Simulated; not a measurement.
# Si8Li4Ca4, r2SCAN: a self-consistent calculation at fixed positions

Program: an electronic-structure code (development build), plane waves with its own PAW datasets. The cell matches entry 7222878 of the Crystallography Open Database, at 1.040 times its volume per atom.

## Input

Lengths are in Å, energies in eV and positions fractional. Keys for the starting density, mixing and convergence are left out.

```yaml
crystal:
  lattice:
    - [8.083843, 0.0, 0.0]
    - [0.0, 3.849449, 0.0]
    - [0.0, 0.0, 10.829108]
  atoms:
    - { symbol: Si, position: [0.23, 0.25, 0.431] }
    - { symbol: Si, position: [0.27, 0.75, 0.931] }
    - { symbol: Si, position: [0.73, 0.25, 0.069] }
    - { symbol: Si, position: [0.77, 0.75, 0.569] }
    - { symbol: Li, position: [0.998, 0.25, 0.613] }
    - { symbol: Li, position: [0.502, 0.75, 0.113] }
    - { symbol: Li, position: [0.498, 0.25, 0.887] }
    - { symbol: Li, position: [0.002, 0.75, 0.387] }
    - { symbol: Si, position: [0.664, 0.25, 0.674] }
    - { symbol: Si, position: [0.836, 0.75, 0.174] }
    - { symbol: Si, position: [0.164, 0.25, 0.826] }
    - { symbol: Si, position: [0.336, 0.75, 0.326] }
    - { symbol: Ca, position: [0.135, 0.25, 0.136] }
    - { symbol: Ca, position: [0.365, 0.75, 0.636] }
    - { symbol: Ca, position: [0.635, 0.25, 0.364] }
    - { symbol: Ca, position: [0.865, 0.75, 0.864] }
kpoints:
  mp_grid: { grid: [3, 5, 2], shift: [0.5, 0.5, 0.5] }
magnetization:
  spin_polarized: false
scf:
  occupations: { method: fermi_dirac }
  lower_state_search: "off"
hamiltonian:
  pseudopotentials: { kind: paw }
  xc: r2scan
basis:
  ecutwfc: 500
```

## Result

- Free energy: -13226.9973 eV per cell, -826.6873 eV per atom (its zero depends on the PAW datasets)
- Energy extrapolated to zero smearing: -13226.9105 eV per cell
- Valence electrons: 84
- k-points at the start of the run: 6
- Spin: not polarised

Electrons near each atom are the smooth valence density's integral over a sphere (radii in Å: Si 1.40, Li 1.40, Ca 1.40). The spheres may overlap, only waves up to 11 Å⁻¹ are summed, and the values aren't ionic charges.

| Atom | Electrons |
|---|---|
| Si 1 | 3.34 |
| Si 2 | 3.34 |
| Si 3 | 3.34 |
| Si 4 | 3.34 |
| Li 5 | 2.74 |
| Li 6 | 2.74 |
| Li 7 | 2.74 |
| Li 8 | 2.74 |
| Si 9 | 3.34 |
| Si 10 | 3.34 |
| Si 11 | 3.34 |
| Si 12 | 3.34 |
| Ca 13 | 8.39 |
| Ca 14 | 8.39 |
| Ca 15 | 8.39 |
| Ca 16 | 8.39 |

Long-wave Fourier components of the smooth valence density, as its integral over the cell times exp(-iG·r), in electrons:

| h k l | d, Å | Re | Im |
|---|---|---|---|
| 1 0 1 | 6.478 | 8.41 | 0.00 |
| 1 0 -1 | 6.478 | 8.41 | 0.00 |
| 0 0 2 | 5.415 | -2.12 | 0.00 |
| 1 0 2 | 4.499 | -8.08 | 0.00 |
| 1 0 -2 | 4.499 | 8.08 | 0.00 |
| 2 0 0 | 4.042 | -6.25 | 0.00 |
| 2 0 1 | 3.787 | -15.1 | 0.00 |
| 2 0 -1 | 3.787 | 15.1 | 0.00 |
| 0 1 1 | 3.627 | -10.5 | 0.00 |
| 0 1 -1 | 3.627 | 10.5 | 0.00 |
| 1 1 1 | 3.309 | -8.83 | 0.00 |
| 1 1 -1 | 3.309 | -8.83 | 0.00 |
| 1 -1 1 | 3.309 | 8.83 | 0.00 |
| 1 -1 -1 | 3.309 | 8.83 | 0.00 |

This state isn't known to be the ground state.
